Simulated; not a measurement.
# H, PBE: a self-consistent calculation at fixed positions

Program: an electronic-structure code (development build), plane waves with its own PAW datasets. The system is an isolated atom, molecule or cluster in a periodic box.

## Input

Lengths are in Å, energies in eV and positions fractional. Keys for the starting density, mixing and convergence are left out.

```yaml
crystal:
  lattice:
    - [9.221469, 0.0, 0.0]
    - [0.0, 9.54952, 0.0]
    - [0.0, 0.0, 9.033184]
  atoms:
    - { symbol: H, position: [0.374343, 0.829922, 0.731895] }
kpoints:
  mp_grid: { grid: [1, 1, 1], shift: [0.0, 0.0, 0.0] }
magnetization:
  spin_polarized: false
scf:
  occupations: { method: fermi_dirac }
  lower_state_search: "off"
hamiltonian:
  pseudopotentials: { kind: paw }
  xc: pbe
basis:
  ecutwfc: 420
```

## Result

- Free energy: -12.6255 eV per cell, -12.6255 eV per atom (its zero depends on the PAW datasets)
- Energy extrapolated to zero smearing: -12.5562 eV per cell
- Valence electrons: 1
- k-points at the start of the run: 1
- Spin: not polarised

Electrons near each atom are the smooth valence density's integral over a sphere (radii in Å: H 0.66). The spheres may overlap, only waves up to 11 Å⁻¹ are summed, and the values aren't ionic charges.

| Atom | Electrons |
|---|---|
| H 1 | 0.42 |

Long-wave Fourier components of the smooth valence density, as its integral over the cell times exp(-iG·r), in electrons:

| h k l | d, Å | Re | Im |
|---|---|---|---|
| 0 1 0 | 9.550 | 0.45 | 0.81 |
| 1 0 0 | 9.222 | -0.65 | -0.66 |
| 0 0 1 | 9.033 | -0.10 | 0.92 |
| 1 1 0 | 6.633 | 0.24 | -0.83 |
| 1 -1 0 | 6.633 | -0.83 | 0.24 |
| 0 1 1 | 6.562 | -0.80 | 0.33 |
| 0 1 -1 | 6.562 | 0.70 | -0.50 |
| 1 0 1 | 6.453 | 0.67 | -0.53 |
| 1 0 -1 | 6.453 | -0.54 | 0.67 |
| 1 1 1 | 5.347 | 0.74 | 0.31 |
| 1 1 -1 | 5.347 | -0.79 | -0.14 |
| 1 -1 1 | 5.347 | -0.13 | -0.79 |
| 1 -1 -1 | 5.347 | 0.31 | 0.74 |
| 0 2 0 | 4.775 | -0.41 | 0.64 |

This state isn't known to be the ground state.
